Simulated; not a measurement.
# O6CoCdSr2, PBEsol: a self-consistent calculation at fixed positions

Program: an electronic-structure code (development build), plane waves with its own PAW datasets. The cell is a known structure type with other elements put in, then strained and with its atoms displaced. It was generated, and needn't be a real material.

## Input

Lengths are in Å, energies in eV and positions fractional. Keys for the starting density, mixing and convergence are left out.

```yaml
crystal:
  lattice:
    - [0.264893, 5.612116, -0.0541]
    - [5.503658, 0.264893, 0.073034]
    - [2.832081, 2.977168, -4.1723]
  atoms:
    - { symbol: O, position: [0.214008, 0.28541, 0.018195] }
    - { symbol: O, position: [0.290402, 0.763377, 0.001208] }
    - { symbol: O, position: [0.781255, 0.705887, 0.992803] }
    - { symbol: O, position: [0.712529, 0.23222, 0.996841] }
    - { symbol: Co, position: [0.995396, 0.0061, 0.004018] }
    - { symbol: Cd, position: [0.493959, 0.509001, 0.997913] }
    - { symbol: Sr, position: [0.750084, 0.248236, 0.501269] }
    - { symbol: Sr, position: [0.256339, 0.739218, 0.509386] }
    - { symbol: O, position: [0.242829, 0.260374, 0.492539] }
    - { symbol: O, position: [0.751033, 0.743305, 0.508682] }
kpoints:
  mp_grid: { grid: [4, 4, 4], shift: [0.5, 0.0, 0.0] }
magnetization:
  spin_polarized: false
scf:
  occupations: { method: fermi_dirac, width: 0.027 }
  lower_state_search: "off"
hamiltonian:
  pseudopotentials: { kind: paw }
  xc: pbesol
basis:
  ecutwfc: 420
```

## Result

- Free energy: -23622.8569 eV per cell, -2362.2857 eV per atom (its zero depends on the PAW datasets)
- Energy extrapolated to zero smearing: -23622.8394 eV per cell
- Valence electrons: 93
- k-points at the start of the run: 32
- Spin: not polarised

Electrons near each atom are the smooth valence density's integral over a sphere (radii in Å: O 0.95, Co 1.39, Cd 1.40, Sr 1.40). The spheres may overlap, only waves up to 11 Å⁻¹ are summed, and the values aren't ionic charges.

| Atom | Electrons |
|---|---|
| O 1 | 5.57 |
| O 2 | 5.74 |
| O 3 | 5.55 |
| O 4 | 5.63 |
| Co 5 | 16.64 |
| Cd 6 | 20.35 |
| Sr 7 | 8.00 |
| Sr 8 | 8.00 |
| O 9 | 5.54 |
| O 10 | 5.55 |

Long-wave Fourier components of the smooth valence density, as its integral over the cell times exp(-iG·r), in electrons:

| h k l | d, Å | Re | Im |
|---|---|---|---|
| 1 0 1 | 4.693 | -3.40 | -0.86 |
| 0 1 0 | 4.643 | -4.44 | 0.31 |
| 1 0 0 | 4.604 | -2.16 | -0.14 |
| 0 1 1 | 4.529 | -4.06 | -0.14 |
| 0 0 1 | 4.180 | 27.6 | 0.02 |
| 1 1 1 | 4.117 | 26.9 | -0.33 |
| 1 -1 0 | 3.741 | 26.0 | 3.45 |
| 1 1 0 | 2.941 | 25.0 | -0.60 |
| 1 1 2 | 2.926 | 24.9 | -0.70 |
| 1 -1 1 | 2.833 | 24.3 | 0.62 |
| 2 0 1 | 2.796 | 26.0 | 1.33 |
| 1 -1 -1 | 2.744 | 22.9 | 2.01 |
| 0 2 1 | 2.742 | 25.6 | -2.72 |
| 1 0 2 | 2.515 | -1.58 | -0.98 |

This state isn't known to be the ground state.
